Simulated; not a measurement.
# TbB2Sb2, PBE: a self-consistent calculation at fixed positions

Program: an electronic-structure code (development build), plane waves with its own PAW datasets. The cell is a known structure type with other elements put in, then strained and with its atoms displaced. It was generated, and needn't be a real material.

## Input

Lengths are in Å, energies in eV and positions fractional. Keys for the starting density, mixing and convergence are left out.

```yaml
crystal:
  lattice:
    - [4.27322, -0.065035, -0.069897]
    - [-2.192932, 3.844154, -0.109167]
    - [-0.10986, -0.261552, 6.668629]
  atoms:
    - { symbol: Tb, position: [0.982389, 0.945914, 0.016608] }
    - { symbol: B, position: [0.372001, 0.669827, 0.588854] }
    - { symbol: B, position: [0.655111, 0.354981, 0.269421] }
    - { symbol: Sb, position: [0.352778, 0.65538, 0.200528] }
    - { symbol: Sb, position: [0.656187, 0.278222, 0.718427] }
kpoints:
  mp_grid: { grid: [5, 5, 3], shift: [0.5, 0.0, 0.5] }
magnetization:
  spin_polarized: true
scf:
  occupations: { method: fermi_dirac, width: 0.0429 }
hamiltonian:
  pseudopotentials: { kind: paw }
  xc: pbe
basis:
  ecutwfc: 420
```

## Result

- Free energy: -23219.9089 eV per cell, -4643.9818 eV per atom (its zero depends on the PAW datasets)
- Energy extrapolated to zero smearing: -23219.8914 eV per cell
- Valence electrons: 55
- k-points at the start of the run: 38
- Spin: collinear
- Total spin moment of the cell: about 5.8 μB

Electrons near each atom are the smooth valence density's integral over a sphere (radii in Å: Tb 1.40, B 1.15, Sb 1.40). The spheres may overlap, only waves up to 11 Å⁻¹ are summed, and the values aren't ionic charges. The spin moments are the program's own, from other spheres that don't overlap.

| Atom | Electrons | Spin moment, μB |
|---|---|---|
| Tb 1 | 16.98 | 5.72 |
| B 2 | 2.23 | 0.00 |
| B 3 | 2.36 | 0.02 |
| Sb 4 | 13.36 | 0.00 |
| Sb 5 | 13.07 | -0.01 |

Long-wave Fourier components of the smooth valence density, as its integral over the cell times exp(-iG·r), in electrons:

| h k l | d, Å | Re | Im |
|---|---|---|---|
| 0 0 1 | 6.651 | 15.6 | -2.59 |
| 0 1 0 | 3.802 | 3.00 | 2.98 |
| 1 -1 0 | 3.775 | 1.09 | -0.47 |
| 1 0 0 | 3.673 | -0.92 | 2.00 |
| 0 1 -1 | 3.417 | -4.41 | 4.78 |
| 0 0 2 | 3.325 | -5.22 | -12.9 |
| 1 0 -1 | 3.311 | 25.6 | -1.05 |
| 1 -1 1 | 3.294 | 25.3 | -4.59 |
| 1 -1 -1 | 3.272 | 0.18 | 5.06 |
| 0 1 1 | 3.195 | 25.7 | 9.92 |
| 1 0 1 | 3.128 | -0.72 | -2.41 |
| 0 1 -2 | 2.605 | 12.2 | 4.98 |
| 1 0 -2 | 2.552 | 19.4 | -3.55 |
| 1 -1 2 | 2.505 | 19.1 | -0.33 |

This state isn't known to be the ground state. An open f shell has many self-consistent states, and a run often ends in a higher one.
